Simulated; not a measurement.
# Cl4Be2Sm2, r2SCAN: a self-consistent calculation at fixed positions

Program: an electronic-structure code (development build), plane waves with its own PAW datasets. The cell is a known structure type with other elements put in, at an estimated volume. It was generated, and needn't be a real material.

## Input

Lengths are in Å, energies in eV and positions fractional. Keys for the starting density, mixing and convergence are left out.

```yaml
crystal:
  lattice:
    - [1.816223, 3.145788, 0.0]
    - [-1.816223, 3.145788, 0.0]
    - [0.0, 0.0, 13.669202]
  atoms:
    - { symbol: Cl, position: [0.3333, 0.3334, 0.43] }
    - { symbol: Cl, position: [0.6666, 0.6667, 0.93] }
    - { symbol: Cl, position: [0.3333, 0.3334, 0.07] }
    - { symbol: Cl, position: [0.6667, 0.6667, 0.57] }
    - { symbol: Be, position: [0.6667, 0.6666, 0.25] }
    - { symbol: Be, position: [0.3334, 0.3333, 0.75] }
    - { symbol: Sm, position: [0.0, 0.0, 0.5] }
    - { symbol: Sm, position: [0.0, 0.0, 0.0] }
kpoints:
  mp_grid: { grid: [6, 6, 2], shift: [0.0, 0.0, 0.5] }
magnetization:
  spin_polarized: false
scf:
  occupations: { method: fermi_dirac }
  lower_state_search: standard
hamiltonian:
  pseudopotentials: { kind: paw }
  xc: r2scan
basis:
  ecutwfc: 500
```

## Result

- Free energy: -21022.0038 eV per cell, -2627.7505 eV per atom (its zero depends on the PAW datasets)
- Energy extrapolated to zero smearing: -21021.9190 eV per cell
- Valence electrons: 64
- k-points at the start of the run: 36
- Spin: not polarised

Electrons near each atom are the smooth valence density's integral over a sphere (radii in Å: Cl 1.28, Be 1.31, Sm 1.40). The spheres may overlap, only waves up to 11 Å⁻¹ are summed, and the values aren't ionic charges.

| Atom | Electrons |
|---|---|
| Cl 1 | 6.81 |
| Cl 2 | 6.81 |
| Cl 3 | 6.81 |
| Cl 4 | 6.81 |
| Be 5 | 1.08 |
| Be 6 | 1.08 |
| Sm 7 | 14.86 |
| Sm 8 | 14.86 |

Long-wave Fourier components of the smooth valence density, as its integral over the cell times exp(-iG·r), in electrons:

| h k l | d, Å | Re | Im |
|---|---|---|---|
| 0 0 2 | 6.835 | 40.2 | 0.00 |
| 0 0 4 | 3.417 | 18.4 | 0.00 |
| 0 1 0 | 3.146 | 10.4 | 0.00 |
| 1 0 0 | 3.146 | 10.4 | 0.00 |
| 1 1 0 | 3.146 | 10.4 | 0.00 |
| 0 1 1 | 3.066 | -4.63 | 0.00 |
| 0 1 -1 | 3.066 | 4.63 | 0.00 |
| 1 0 1 | 3.066 | -4.63 | 0.00 |
| 1 0 -1 | 3.066 | 4.63 | 0.00 |
| 1 1 1 | 3.066 | 4.63 | 0.00 |
| 1 1 -1 | 3.066 | -4.63 | 0.00 |
| 0 1 2 | 2.858 | 12.8 | 0.00 |
| 0 1 -2 | 2.858 | 12.8 | 0.00 |
| 1 0 2 | 2.858 | 12.8 | 0.00 |

This state isn't known to be the ground state.
